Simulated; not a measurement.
# Cu3NbS4, PBE: a self-consistent calculation at fixed positions

Program: an electronic-structure code (development build), plane waves with its own PAW datasets. The cell is strained, with displaced atoms. It was generated, and needn't be a real material.

## Input

Lengths are in Å, energies in eV and positions fractional. Keys for the starting density, mixing and convergence are left out.

```yaml
crystal:
  lattice:
    - [5.507029, -0.043991, 0.012873]
    - [-0.043991, 5.470224, -0.012854]
    - [0.012873, -0.012854, 5.474756]
  atoms:
    - { symbol: Cu, position: [0.473592, 0.00478, 0.975751] }
    - { symbol: Cu, position: [0.99801, 0.480413, 0.979057] }
    - { symbol: Cu, position: [0.989601, 0.013565, 0.520627] }
    - { symbol: Nb, position: [0.013041, 0.99869, 0.030648] }
    - { symbol: S, position: [0.268479, 0.227432, 0.2712] }
    - { symbol: S, position: [0.238022, 0.754324, 0.780689] }
    - { symbol: S, position: [0.750632, 0.772666, 0.223595] }
    - { symbol: S, position: [0.747403, 0.271328, 0.726277] }
kpoints:
  mp_grid: { grid: [3, 4, 4], shift: [0.0, 0.0, 0.5] }
magnetization:
  spin_polarized: false
scf:
  occupations: { method: fermi_dirac }
  lower_state_search: "off"
hamiltonian:
  pseudopotentials: { kind: paw }
  xc: pbe
basis:
  ecutwfc: 420
```

## Result

- Free energy: -28039.8176 eV per cell, -3504.9772 eV per atom (its zero depends on the PAW datasets)
- Energy extrapolated to zero smearing: -28039.8174 eV per cell
- Valence electrons: 94
- k-points at the start of the run: 24
- Spin: not polarised

Electrons near each atom are the smooth valence density's integral over a sphere (radii in Å: Cu 1.40, Nb 1.40, S 1.32). The spheres may overlap, only waves up to 11 Å⁻¹ are summed, and the values aren't ionic charges.

| Atom | Electrons |
|---|---|
| Cu 1 | 18.89 |
| Cu 2 | 18.74 |
| Cu 3 | 18.75 |
| Nb 4 | 11.87 |
| S 5 | 5.44 |
| S 6 | 5.59 |
| S 7 | 5.55 |
| S 8 | 5.33 |

Long-wave Fourier components of the smooth valence density, as the integral over the cell of the density times exp(-iG·r), in electrons:

| h k l | d, Å | Re | Im |
|---|---|---|---|
| 1 0 0 | 5.506 | 27.6 | -2.32 |
| 0 0 1 | 5.475 | 27.6 | 5.15 |
| 0 1 0 | 5.470 | 28.6 | -4.03 |
| 1 -1 0 | 3.912 | -7.32 | -1.11 |
| 1 0 1 | 3.891 | -7.00 | -3.58 |
| 0 1 -1 | 3.878 | -7.72 | 2.00 |
| 1 0 -1 | 3.873 | -7.16 | -5.06 |
| 0 1 1 | 3.861 | -6.73 | 0.66 |
| 1 1 0 | 3.850 | -7.18 | -5.12 |
| 1 -1 1 | 3.193 | -36.6 | -18.9 |
| 1 -1 -1 | 3.173 | -36.9 | 10.8 |
| 1 1 -1 | 3.149 | -37.9 | -11.5 |
| 1 1 1 | 3.149 | -35.8 | 3.42 |
| 2 0 0 | 2.753 | 38.3 | 5.86 |

This state isn't known to be the ground state.
